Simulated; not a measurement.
# BaP2O8Zr, r2SCAN: a self-consistent calculation at fixed positions

Program: an electronic-structure code (development build), plane waves with its own PAW datasets. The cell is disordered. It was generated, and needn't be a real material.

## Input

Lengths are in Å, energies in eV and positions fractional. Keys for the starting density, mixing and convergence are left out.

```yaml
crystal:
  lattice:
    - [6.221212, 0.74248, 0.791343]
    - [-0.14901, 5.896364, 1.202286]
    - [0.37986, 1.185804, 5.844749]
  atoms:
    - { symbol: Ba, position: [0.974268, 0.217034, 0.024831] }
    - { symbol: P, position: [0.480971, 0.389041, 0.895936] }
    - { symbol: P, position: [0.72673, 0.790841, 0.908963] }
    - { symbol: O, position: [0.088505, 0.749332, 0.76103] }
    - { symbol: O, position: [0.143458, 0.770852, 0.41246] }
    - { symbol: Zr, position: [0.470768, 0.432051, 0.381972] }
    - { symbol: O, position: [0.470099, 0.011666, 0.292992] }
    - { symbol: O, position: [0.04531, 0.530262, 0.303132] }
    - { symbol: O, position: [0.359597, 0.9346, 0.655225] }
    - { symbol: O, position: [0.241529, 0.760522, 0.017788] }
    - { symbol: O, position: [0.781915, 0.730481, 0.371079] }
    - { symbol: O, position: [0.86345, 0.253108, 0.536402] }
kpoints:
  mp_grid: { grid: [3, 3, 4], shift: [0.5, 0.5, 0.5] }
magnetization:
  spin_polarized: false
scf:
  occupations: { method: fermi_dirac }
  lower_state_search: "off"
hamiltonian:
  pseudopotentials: { kind: paw }
  xc: r2scan
basis:
  ecutwfc: 500
```

## Result

- Free energy: -16198.2176 eV per cell, -1349.8515 eV per atom (its zero depends on the PAW datasets)
- Energy extrapolated to zero smearing: -16198.0594 eV per cell
- Valence electrons: 80
- k-points at the start of the run: 18
- Spin: not polarised

Electrons near each atom are the smooth valence density's integral over a sphere (radii in Å: Ba 1.40, P 1.39, O 0.95, Zr 1.40). The spheres may overlap, only waves up to 11 Å⁻¹ are summed, and the values aren't ionic charges.

| Atom | Electrons |
|---|---|
| Ba 1 | 7.28 |
| P 2 | 3.93 |
| P 3 | 3.72 |
| O 4 | 5.24 |
| O 5 | 5.23 |
| Zr 6 | 9.36 |
| O 7 | 5.26 |
| O 8 | 5.24 |
| O 9 | 5.23 |
| O 10 | 5.28 |
| O 11 | 5.23 |
| O 12 | 5.32 |

Long-wave Fourier components of the smooth valence density, as the integral over the cell of the density times exp(-iG·r), in electrons:

| h k l | d, Å | Re | Im |
|---|---|---|---|
| 1 0 0 | 6.172 | 3.06 | -7.28 |
| 0 1 0 | 5.543 | -3.21 | 9.79 |
| 0 0 1 | 5.419 | -8.59 | -9.74 |
| 0 1 1 | 4.900 | 1.66 | 6.55 |
| 1 0 1 | 4.489 | 5.57 | 0.43 |
| 1 1 1 | 4.266 | 5.95 | 4.41 |
| 1 1 0 | 4.206 | 7.43 | 2.29 |
| 1 -1 0 | 4.047 | -12.4 | -7.01 |
| 1 0 -1 | 3.753 | 1.36 | -5.13 |
| 1 -1 -1 | 3.517 | 0.87 | 8.00 |
| 0 1 -1 | 3.305 | 3.00 | -6.48 |
| 2 0 0 | 3.086 | 7.75 | 4.19 |
| 1 -1 1 | 3.024 | 2.73 | 4.19 |
| 0 2 1 | 2.958 | -7.93 | -10.9 |

This state isn't known to be the ground state.
